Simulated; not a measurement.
# Pd3Tl3Ce3, r2SCAN: a self-consistent calculation at fixed positions

Program: an electronic-structure code (development build), plane waves with its own PAW datasets. The cell matches entry 1524360 of the Crystallography Open Database, at 1.034 times its volume per atom.

## Input

Lengths are in Å, energies in eV and positions fractional. Keys for the starting density, mixing and convergence are left out.

```yaml
crystal:
  lattice:
    - [7.927799, 0.0, 0.0]
    - [-3.9639, 6.865676, 0.0]
    - [0.0, 0.0, 4.007381]
  atoms:
    - { symbol: Pd, position: [0.0, 0.0, 0.5] }
    - { symbol: Tl, position: [0.245, 0.0, 0.0] }
    - { symbol: Tl, position: [0.755, 0.755, 0.0] }
    - { symbol: Tl, position: [0.0, 0.245, 0.0] }
    - { symbol: Pd, position: [0.3333, 0.6667, 0.0] }
    - { symbol: Pd, position: [0.6667, 0.3333, 0.0] }
    - { symbol: Ce, position: [0.585, 0.0, 0.5] }
    - { symbol: Ce, position: [0.415, 0.415, 0.5] }
    - { symbol: Ce, position: [0.0, 0.585, 0.5] }
kpoints:
  mp_grid: { grid: [3, 3, 5], shift: [0.0, 0.0, 0.5] }
magnetization:
  spin_polarized: false
scf:
  occupations: { method: fermi_dirac }
  lower_state_search: standard
hamiltonian:
  pseudopotentials: { kind: paw }
  xc: r2scan
basis:
  ecutwfc: 500
```

## Result

- Free energy: -75107.6351 eV per cell, -8345.2928 eV per atom (its zero depends on the PAW datasets)
- Energy extrapolated to zero smearing: -75107.3024 eV per cell
- Valence electrons: 129
- k-points at the start of the run: 12
- Spin: not polarised

Electrons near each atom are the smooth valence density's integral over a sphere (radii in Å: Pd 1.40, Tl 1.40, Ce 1.40). The spheres may overlap, only waves up to 11 Å⁻¹ are summed, and the values aren't ionic charges.

| Atom | Electrons |
|---|---|
| Pd 1 | 17.39 |
| Tl 2 | 11.43 |
| Tl 3 | 11.43 |
| Tl 4 | 11.43 |
| Pd 5 | 17.31 |
| Pd 6 | 17.31 |
| Ce 7 | 9.25 |
| Ce 8 | 9.25 |
| Ce 9 | 9.25 |

Long-wave Fourier components of the smooth valence density, as its integral over the cell times exp(-iG·r), in electrons:

| h k l | d, Å | Re | Im |
|---|---|---|---|
| 1 -1 0 | 6.866 | 5.05 | 0.00 |
| 0 1 0 | 6.866 | 5.07 | 0.00 |
| 1 0 0 | 6.866 | 5.07 | 0.00 |
| 0 0 1 | 4.007 | 20.9 | 0.00 |
| 1 -2 0 | 3.964 | 25.3 | -4.71 |
| 2 -1 0 | 3.964 | 25.3 | 4.71 |
| 1 1 0 | 3.964 | 25.3 | -4.71 |
| 1 -1 1 | 3.461 | -13.5 | 0.00 |
| 1 -1 -1 | 3.461 | -13.5 | 0.00 |
| 0 1 1 | 3.461 | -13.4 | 0.00 |
| 0 1 -1 | 3.461 | -13.4 | 0.00 |
| 1 0 1 | 3.461 | -13.4 | 0.00 |
| 1 0 -1 | 3.461 | -13.4 | 0.00 |
| 2 -2 0 | 3.433 | 2.97 | 0.00 |

This state isn't known to be the ground state.
